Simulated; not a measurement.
# Al2LuSn2, r2SCAN: a self-consistent calculation at fixed positions

Program: an electronic-structure code (development build), plane waves with its own PAW datasets. The cell is a known structure type with other elements put in, then strained and with its atoms displaced. It was generated, and needn't be a real material.

## Input

Lengths are in Å, energies in eV and positions fractional. Keys for the starting density, mixing and convergence are left out.

```yaml
crystal:
  lattice:
    - [4.503503, 0.012244, -0.008595]
    - [-2.241147, 3.947157, 0.01291]
    - [-0.013667, 0.015813, 7.173261]
  atoms:
    - { symbol: Al, position: [0.327992, 0.678267, 0.61189] }
    - { symbol: Al, position: [0.640906, 0.289433, 0.388369] }
    - { symbol: Lu, position: [0.966208, 0.014558, 0.001681] }
    - { symbol: Sn, position: [0.387092, 0.661048, 0.309645] }
    - { symbol: Sn, position: [0.631518, 0.363904, 0.780334] }
kpoints:
  mp_grid: { grid: [5, 5, 3], shift: [0.5, 0.0, 0.5] }
magnetization:
  spin_polarized: false
scf:
  occupations: { method: fermi_dirac }
  lower_state_search: "off"
hamiltonian:
  pseudopotentials: { kind: paw }
  xc: r2scan
basis:
  ecutwfc: 500
```

## Result

- Free energy: -27900.3981 eV per cell, -5580.0796 eV per atom (its zero depends on the PAW datasets)
- Energy extrapolated to zero smearing: -27900.3637 eV per cell
- Valence electrons: 59
- k-points at the start of the run: 38
- Spin: not polarised

Electrons near each atom are the smooth valence density's integral over a sphere (radii in Å: Al 1.40, Lu 1.40, Sn 1.40). The spheres may overlap, only waves up to 11 Å⁻¹ are summed, and the values aren't ionic charges.

| Atom | Electrons |
|---|---|
| Al 1 | 2.26 |
| Al 2 | 2.08 |
| Lu 3 | 22.69 |
| Sn 4 | 12.72 |
| Sn 5 | 12.46 |

Long-wave Fourier components of the smooth valence density, as its integral over the cell times exp(-iG·r), in electrons:

| h k l | d, Å | Re | Im |
|---|---|---|---|
| 0 0 1 | 7.173 | 17.3 | 0.43 |
| 0 1 0 | 3.953 | 6.79 | -0.92 |
| 1 0 0 | 3.922 | 3.44 | 4.85 |
| 1 -1 0 | 3.904 | 14.7 | 5.80 |
| 0 0 2 | 3.587 | 3.38 | 9.62 |
| 0 1 1 | 3.469 | 32.5 | -7.49 |
| 0 1 -1 | 3.456 | 6.28 | -4.16 |
| 1 0 -1 | 3.443 | 31.3 | 7.12 |
| 1 0 1 | 3.440 | 8.70 | 7.72 |
| 1 -1 -1 | 3.437 | 1.90 | 0.32 |
| 1 -1 1 | 3.421 | 35.0 | 0.59 |
| 0 1 2 | 2.662 | 21.2 | -5.55 |
| 0 1 -2 | 2.651 | 24.8 | 3.84 |
| 1 -1 -2 | 2.648 | 18.3 | 7.58 |

This state isn't known to be the ground state.
